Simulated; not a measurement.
# Bi2Cl4Si2S2, PBE0: a self-consistent calculation at fixed positions

Program: an electronic-structure code (development build), plane waves with its own PAW datasets. The cell is a known structure type with other elements put in, then strained and with its atoms displaced. It was generated, and needn't be a real material.

## Input

Lengths are in Å, energies in eV and positions fractional. Keys for the starting density, mixing and convergence are left out.

```yaml
crystal:
  lattice:
    - [3.900247, -0.036623, 0.056383]
    - [2.009113, -6.483893, 0.063571]
    - [-0.122127, 0.047576, -8.787146]
  atoms:
    - { symbol: Bi, position: [0.29188, 0.384025, 0.726918] }
    - { symbol: Bi, position: [0.70934, 0.571412, 0.245012] }
    - { symbol: Cl, position: [0.374578, 0.336754, 0.426846] }
    - { symbol: Cl, position: [0.622357, 0.694805, 0.964258] }
    - { symbol: Cl, position: [0.681769, 0.679819, 0.531015] }
    - { symbol: Cl, position: [0.290006, 0.292362, 0.064734] }
    - { symbol: Si, position: [0.988042, 0.014045, 0.476416] }
    - { symbol: Si, position: [0.986175, 0.023493, 0.982477] }
    - { symbol: S, position: [0.94573, 0.122134, 0.737996] }
    - { symbol: S, position: [0.069214, 0.864308, 0.238061] }
kpoints:
  mp_grid: { grid: [3, 2, 1], shift: [0, 0, 0] }
magnetization:
  spin_polarized: false
scf:
  occupations: { method: gaussian, width: 0.0117 }
hamiltonian:
  pseudopotentials: { kind: paw }
  xc: pbe0
basis:
  ecutwfc: 420
```

## Result

The hybrid ran on the mesh above. Its free energy and density were then corrected to a 5×3×2 mesh, by adding the change that a PBE run showed between the two meshes.

- Free energy: -32193.5666 eV per cell, -3219.3567 eV per atom (its zero depends on the PAW datasets)
- Valence electrons: 78
- k-points at the start of the run: 4
- Spin: not polarised

Electrons near each atom are the smooth valence density's integral over a sphere (radii in Å: Bi 1.40, Cl 1.28, Si 1.40, S 1.32). The spheres may overlap, only waves up to 11 Å⁻¹ are summed, and the values aren't ionic charges.

| Atom | Electrons |
|---|---|
| Bi 1 | 12.68 |
| Bi 2 | 12.68 |
| Cl 3 | 6.26 |
| Cl 4 | 6.24 |
| Cl 5 | 6.25 |
| Cl 6 | 6.23 |
| Si 7 | 2.98 |
| Si 8 | 3.00 |
| S 9 | 5.55 |
| S 10 | 5.45 |

Long-wave Fourier components of the smooth valence density, as its integral over the cell times exp(-iG·r), in electrons:

| h k l | d, Å | Re | Im |
|---|---|---|---|
| 0 0 1 | 8.784 | -1.43 | -3.03 |
| 0 1 0 | 6.465 | -17.3 | -3.09 |
| 0 1 -1 | 5.233 | -10.3 | -1.87 |
| 0 1 1 | 5.181 | 15.4 | 4.13 |
| 0 0 2 | 4.392 | -9.00 | -3.24 |
| 1 1 0 | 3.752 | -6.17 | -1.92 |
| 1 0 0 | 3.714 | -4.50 | -0.34 |
| 0 1 -2 | 3.651 | 9.84 | 1.96 |
| 0 1 2 | 3.615 | 6.22 | 5.20 |
| 1 1 -1 | 3.488 | 9.08 | -2.20 |
| 1 0 -1 | 3.450 | -9.71 | -1.23 |
| 1 1 1 | 3.413 | -10.8 | -4.84 |
| 1 0 1 | 3.392 | 11.0 | 0.15 |
| 0 2 0 | 3.232 | -2.37 | 1.03 |

This state isn't known to be the ground state.
